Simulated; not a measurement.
# Zn2Te2N4H8, r2SCAN: a self-consistent calculation at fixed positions

Program: an electronic-structure code (development build), plane waves with its own PAW datasets. The cell matches entry 4113794 of the Crystallography Open Database, at 1.025 times its volume per atom.

## Input

Lengths are in Å, energies in eV and positions fractional. Keys for the starting density, mixing and convergence are left out.

```yaml
crystal:
  lattice:
    - [4.25767292, 0.0, 0.0]
    - [0.0, 6.96371841, 0.0]
    - [-1.1429122, 0.0, 7.27523381]
  atoms:
    - { symbol: Zn, position: [0.7668, 0.9555, 0.5505] }
    - { symbol: Zn, position: [0.2332, 0.4555, 0.4495] }
    - { symbol: Te, position: [0.78305, 0.3284, 0.62736] }
    - { symbol: Te, position: [0.21695, 0.8284, 0.37264] }
    - { symbol: "N", position: [0.831, 0.836, 0.8168] }
    - { symbol: "N", position: [0.169, 0.336, 0.1832] }
    - { symbol: H, position: [0.8142, 0.7061, 0.8068] }
    - { symbol: H, position: [0.1858, 0.2061, 0.1932] }
    - { symbol: H, position: [0.0315, 0.8628, 0.8731] }
    - { symbol: H, position: [0.9685, 0.3628, 0.1269] }
    - { symbol: "N", position: [0.606, 0.904, 0.9323] }
    - { symbol: "N", position: [0.394, 0.404, 0.0677] }
    - { symbol: H, position: [0.602, 0.0404, 0.9186] }
    - { symbol: H, position: [0.398, 0.5404, 0.0814] }
    - { symbol: H, position: [0.7532, 0.8815, 0.0581] }
    - { symbol: H, position: [0.2468, 0.3815, 0.9419] }
kpoints:
  mp_grid: { grid: [4, 3, 3], shift: [0.0, 0.0, 0.0] }
magnetization:
  spin_polarized: false
scf:
  occupations: { method: gaussian, width: 0.1451 }
  lower_state_search: "off"
hamiltonian:
  pseudopotentials: { kind: paw }
  xc: r2scan
basis:
  ecutwfc: 500
```

## Result

- Free energy: -22309.6334 eV per cell, -1394.3521 eV per atom (its zero depends on the PAW datasets)
- Energy extrapolated to zero smearing: -22309.6334 eV per cell
- Valence electrons: 84
- k-points at the start of the run: 14
- Spin: not polarised

Electrons near each atom are the smooth valence density's integral over a sphere (radii in Å: Zn 1.40, Te 1.40, N 1.02, H 0.66). The spheres may overlap, only waves up to 11 Å⁻¹ are summed, and the values aren't ionic charges.

| Atom | Electrons |
|---|---|
| Zn 1 | 11.29 |
| Zn 2 | 11.29 |
| Te 3 | 14.24 |
| Te 4 | 14.24 |
| N 5 | 5.74 |
| N 6 | 5.74 |
| H 7 | 1.20 |
| H 8 | 1.20 |
| H 9 | 1.20 |
| H 10 | 1.20 |
| N 11 | 5.50 |
| N 12 | 5.50 |
| H 13 | 1.10 |
| H 14 | 1.10 |
| H 15 | 0.92 |
| H 16 | 0.92 |

Long-wave Fourier components of the smooth valence density, as its integral over the cell times exp(-iG·r), in electrons:

| h k l | d, Å | Re | Im |
|---|---|---|---|
| 0 0 1 | 7.275 | -24.0 | 0.00 |
| 0 1 1 | 5.031 | 4.13 | 5.07 |
| 0 1 -1 | 5.031 | -4.13 | -5.07 |
| 1 0 0 | 4.206 | 5.27 | 0.00 |
| 1 0 -1 | 3.914 | 22.0 | 0.00 |
| 0 0 2 | 3.638 | 14.9 | 0.00 |
| 1 1 0 | 3.600 | 3.84 | 16.0 |
| 1 -1 0 | 3.600 | -3.84 | 16.0 |
| 0 2 0 | 3.482 | 2.61 | 42.5 |
| 1 0 1 | 3.419 | -37.5 | 0.00 |
| 1 1 -1 | 3.412 | -13.1 | -2.38 |
| 1 -1 -1 | 3.412 | 13.1 | -2.38 |
| 0 1 2 | 3.224 | -23.2 | 7.59 |
| 0 1 -2 | 3.224 | 23.2 | -7.59 |

This state isn't known to be the ground state.
